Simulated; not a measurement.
# CdAg, r2SCAN: a self-consistent calculation at fixed positions

Program: an electronic-structure code (development build), plane waves with its own PAW datasets. The cell is a known structure type with other elements put in, at an estimated volume. It was generated, and needn't be a real material.

## Input

Lengths are in Å, energies in eV and positions fractional. Keys for the starting density, mixing and convergence are left out.

```yaml
crystal:
  lattice:
    - [3.318146, 0.0, 0.0]
    - [0.0, 3.318146, 0.0]
    - [0.0, 0.0, 3.318146]
  atoms:
    - { symbol: Cd, position: [0.5, 0.5, 0.5] }
    - { symbol: Ag, position: [0.0, 0.0, 0.0] }
kpoints:
  mp_grid: { grid: [5, 5, 5], shift: [0.0, 0.0, 0.0] }
magnetization:
  spin_polarized: false
scf:
  occupations: { method: fermi_dirac }
  lower_state_search: "off"
hamiltonian:
  pseudopotentials: { kind: paw }
  xc: r2scan
basis:
  ecutwfc: 500
```

## Result

- Free energy: -15872.2774 eV per cell, -7936.1387 eV per atom (its zero depends on the PAW datasets)
- Energy extrapolated to zero smearing: -15872.2701 eV per cell
- Valence electrons: 39
- k-points at the start of the run: 10
- Spin: not polarised

Electrons near each atom are the smooth valence density's integral over a sphere (radii in Å: Cd 1.40, Ag 1.40). The spheres may overlap, only waves up to 11 Å⁻¹ are summed, and the values aren't ionic charges.

| Atom | Electrons |
|---|---|
| Cd 1 | 18.81 |
| Ag 2 | 18.13 |

Long-wave Fourier components of the smooth valence density, as its integral over the cell times exp(-iG·r), in electrons:

| h k l | d, Å | Re | Im |
|---|---|---|---|
| 0 0 1 | 3.318 | -0.81 | 0.00 |
| 0 1 0 | 3.318 | -0.81 | 0.00 |
| 1 0 0 | 3.318 | -0.81 | 0.00 |
| 0 1 1 | 2.346 | 21.1 | 0.00 |
| 0 1 -1 | 2.346 | 21.1 | 0.00 |
| 1 0 1 | 2.346 | 21.1 | 0.00 |
| 1 0 -1 | 2.346 | 21.1 | 0.00 |
| 1 1 0 | 2.346 | 21.1 | 0.00 |
| 1 -1 0 | 2.346 | 21.1 | 0.00 |
| 1 1 1 | 1.916 | -0.88 | 0.00 |
| 1 1 -1 | 1.916 | -0.88 | 0.00 |
| 1 -1 1 | 1.916 | -0.88 | 0.00 |
| 1 -1 -1 | 1.916 | -0.88 | 0.00 |
| 0 0 2 | 1.659 | 13.3 | 0.00 |

This state isn't known to be the ground state.
